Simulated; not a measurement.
# As4Pa2, r2SCAN: a self-consistent calculation at fixed positions

Program: an electronic-structure code (development build), plane waves with its own PAW datasets. The cell is strained, with displaced atoms. It was generated, and needn't be a real material.

## Input

Lengths are in Å, energies in eV and positions fractional. Keys for the starting density, mixing and convergence are left out.

```yaml
crystal:
  lattice:
    - [4.190065, -0.014743, -0.040998]
    - [-0.014743, 4.035072, 0.024576]
    - [-0.08397, 0.050335, 8.297264]
  atoms:
    - { symbol: As, position: [0.988826, 0.514006, 0.317301] }
    - { symbol: As, position: [0.479768, 0.035946, 0.657074] }
    - { symbol: As, position: [0.988539, 0.987433, 0.002222] }
    - { symbol: As, position: [0.523921, 0.521318, 0.01082] }
    - { symbol: Pa, position: [0.997632, 0.461769, 0.736789] }
    - { symbol: Pa, position: [0.498355, 0.978862, 0.269855] }
kpoints:
  mp_grid: { grid: [4, 5, 2], shift: [0.5, 0.0, 0.5] }
magnetization:
  spin_polarized: false
scf:
  occupations: { method: methfessel_paxton, width: 0.0217 }
  lower_state_search: "off"
hamiltonian:
  pseudopotentials: { kind: paw }
  xc: r2scan
basis:
  ecutwfc: 500
```

## Result

- Free energy: -46778.7609 eV per cell, -7796.4602 eV per atom (its zero depends on the PAW datasets)
- Energy extrapolated to zero smearing: -46778.7610 eV per cell
- Valence electrons: 86
- k-points at the start of the run: 20
- Spin: not polarised

Electrons near each atom are the smooth valence density's integral over a sphere (radii in Å: As 1.40, Pa 1.40). The spheres may overlap, only waves up to 11 Å⁻¹ are summed, and the values aren't ionic charges.

| Atom | Electrons |
|---|---|
| As 1 | 14.25 |
| As 2 | 14.24 |
| As 3 | 14.13 |
| As 4 | 14.13 |
| Pa 5 | 9.62 |
| Pa 6 | 9.65 |

Long-wave Fourier components of the smooth valence density, as its integral over the cell times exp(-iG·r), in electrons:

| h k l | d, Å | Re | Im |
|---|---|---|---|
| 0 0 1 | 8.296 | 12.3 | -2.21 |
| 1 0 0 | 4.189 | 0.14 | 1.99 |
| 0 0 2 | 4.148 | -3.17 | -3.40 |
| 0 1 0 | 4.035 | -0.01 | 0.11 |
| 1 0 -1 | 3.770 | 0.03 | 9.47 |
| 1 0 1 | 3.710 | 3.87 | -3.61 |
| 0 1 1 | 3.646 | 3.91 | 11.4 |
| 0 1 -1 | 3.611 | -7.11 | -4.62 |
| 1 0 -2 | 2.977 | -1.13 | -13.9 |
| 1 0 2 | 2.919 | -4.05 | 18.1 |
| 1 -1 0 | 2.916 | -7.86 | -3.68 |
| 0 1 2 | 2.910 | 0.05 | -10.7 |
| 1 1 0 | 2.896 | -8.89 | -1.86 |
| 0 1 -2 | 2.875 | 5.64 | 16.3 |

This state isn't known to be the ground state.
